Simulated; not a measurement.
# NdO, HSE06: a self-consistent calculation at fixed positions

Program: an electronic-structure code (development build), plane waves with its own PAW datasets. The cell is a known structure type with other elements put in, at an estimated volume. It was generated, and needn't be a real material.

## Input

Lengths are in Å, energies in eV and positions fractional. Keys for the starting density, mixing and convergence are left out.

```yaml
crystal:
  lattice:
    - [0.0, 2.544692, 2.544692]
    - [2.544692, 0.0, 2.544692]
    - [2.544692, 2.544692, 0.0]
  atoms:
    - { symbol: Nd, position: [0.0, 0.0, 0.0], spin: 3.0 }
    - { symbol: O, position: [0.5, 0.5, 0.5] }
kpoints:
  mp_grid: { grid: [4, 4, 4], shift: [0, 0, 0] }
magnetization:
  spin_polarized: true
scf:
  occupations: { method: fermi_dirac }
hamiltonian:
  pseudopotentials: { kind: paw }
  xc: hse06
basis:
  ecutwfc: 420
```

## Result

The hybrid ran on the mesh above. Its free energy and density were then corrected to a 6×6×6 mesh, by adding the change that a PBE run showed between the two meshes.

- Free energy: -7904.1964 eV per cell, -3952.0982 eV per atom (its zero depends on the PAW datasets)
- Valence electrons: 20
- Spin: collinear
- Total spin moment of the cell: about 3.6 μB

Electrons near each atom are the smooth valence density's integral over a sphere (radii in Å: Nd 1.40, O 0.95). The spheres may overlap, only waves up to 11 Å⁻¹ are summed, and the values aren't ionic charges. The spin moments are the program's own, from other spheres that don't overlap.

| Atom | Electrons | Spin moment, μB |
|---|---|---|
| Nd 1 | 11.57 | 3.18 |
| O 2 | 5.67 | -0.01 |

Long-wave Fourier components of the smooth valence density, as its integral over the cell times exp(-iG·r), in electrons:

| h k l | d, Å | Re | Im |
|---|---|---|---|
| 0 0 1 | 2.938 | 1.92 | 0.00 |
| 0 1 0 | 2.938 | 1.92 | 0.00 |
| 1 0 0 | 2.938 | 1.92 | 0.00 |
| 1 1 1 | 2.938 | 1.92 | 0.00 |
| 0 1 1 | 2.545 | 9.18 | 0.00 |
| 1 0 1 | 2.545 | 9.18 | 0.00 |
| 1 1 0 | 2.545 | 9.18 | 0.00 |
| 0 1 -1 | 1.799 | 4.84 | 0.00 |
| 1 0 -1 | 1.799 | 4.84 | 0.00 |
| 1 1 2 | 1.799 | 4.84 | 0.00 |
| 1 2 1 | 1.799 | 4.84 | 0.00 |
| 1 -1 0 | 1.799 | 4.84 | 0.00 |
| 2 1 1 | 1.799 | 4.84 | 0.00 |
| 0 1 2 | 1.534 | -0.66 | 0.00 |

This state isn't known to be the ground state. A hybrid can settle in a wrong state on a partly filled d or f shell, so these values are doubtful.
